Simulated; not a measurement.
# Li2CaF8Hf, r2SCAN: a self-consistent calculation at fixed positions

Program: an electronic-structure code (development build), plane waves with its own PAW datasets. The cell is strained, with displaced atoms. It was generated, and needn't be a real material.

## Input

Lengths are in Å, energies in eV and positions fractional. Keys for the starting density, mixing and convergence are left out.

```yaml
crystal:
  lattice:
    - [0.001165, 5.075976, 0.001699]
    - [5.125784, 0.001165, -0.01407]
    - [2.577975, 2.53682, -5.250516]
  atoms:
    - { symbol: Li, position: [0.496156, 0.500143, 0.000152] }
    - { symbol: Ca, position: [0.998637, 0.99375, 0.001049] }
    - { symbol: F, position: [0.564278, 0.693612, 0.179034] }
    - { symbol: F, position: [0.285599, 0.742115, 0.81849] }
    - { symbol: F, position: [0.256256, 0.132164, 0.174126] }
    - { symbol: F, position: [0.87612, 0.445236, 0.821576] }
    - { symbol: F, position: [0.00531, 0.610452, 0.359054] }
    - { symbol: F, position: [0.397132, 0.376946, 0.626891] }
    - { symbol: F, position: [0.630552, 0.020023, 0.356969] }
    - { symbol: F, position: [0.97135, 0.983881, 0.636476] }
    - { symbol: Hf, position: [0.234718, 0.738925, 0.508423] }
    - { symbol: Li, position: [0.751082, 0.255505, 0.491185] }
kpoints:
  mp_grid: { grid: [4, 4, 4], shift: [0.0, 0.0, 0.0] }
magnetization:
  spin_polarized: false
scf:
  occupations: { method: fermi_dirac }
  lower_state_search: "off"
hamiltonian:
  pseudopotentials: { kind: paw }
  xc: r2scan
basis:
  ecutwfc: 500
```

## Result

- Free energy: -24465.9413 eV per cell, -2038.8284 eV per atom (its zero depends on the PAW datasets)
- Energy extrapolated to zero smearing: -24465.9413 eV per cell
- Valence electrons: 98
- k-points at the start of the run: 36
- Spin: not polarised

Electrons near each atom are the smooth valence density's integral over a sphere (radii in Å: Li 1.40, Ca 1.40, F 0.96, Hf 1.40). The spheres may overlap, only waves up to 11 Å⁻¹ are summed, and the values aren't ionic charges.

| Atom | Electrons |
|---|---|
| Li 1 | 3.68 |
| Ca 2 | 8.55 |
| F 3 | 6.78 |
| F 4 | 6.80 |
| F 5 | 6.78 |
| F 6 | 6.80 |
| F 7 | 6.81 |
| F 8 | 6.81 |
| F 9 | 6.79 |
| F 10 | 6.81 |
| Hf 11 | 24.35 |
| Li 12 | 3.56 |

Long-wave Fourier components of the smooth valence density, as its integral over the cell times exp(-iG·r), in electrons:

| h k l | d, Å | Re | Im |
|---|---|---|---|
| 0 0 1 | 5.244 | -19.8 | 0.49 |
| 0 1 1 | 4.615 | 4.45 | -23.0 |
| 0 1 0 | 4.595 | 2.54 | 24.1 |
| 1 0 0 | 4.570 | 7.30 | -22.6 |
| 1 0 1 | 4.568 | 4.75 | 23.3 |
| 1 1 1 | 3.607 | -14.5 | -1.20 |
| 1 -1 0 | 3.606 | -12.8 | -1.60 |
| 1 -1 -1 | 2.977 | 22.2 | 2.45 |
| 1 1 2 | 2.977 | 24.2 | 1.21 |
| 1 1 0 | 2.967 | 23.5 | 3.18 |
| 1 -1 1 | 2.965 | 24.7 | -2.27 |
| 0 1 2 | 2.896 | -2.22 | 5.34 |
| 0 1 -1 | 2.881 | 0.67 | -6.20 |
| 1 0 -1 | 2.880 | -4.71 | 5.27 |

This state isn't known to be the ground state.
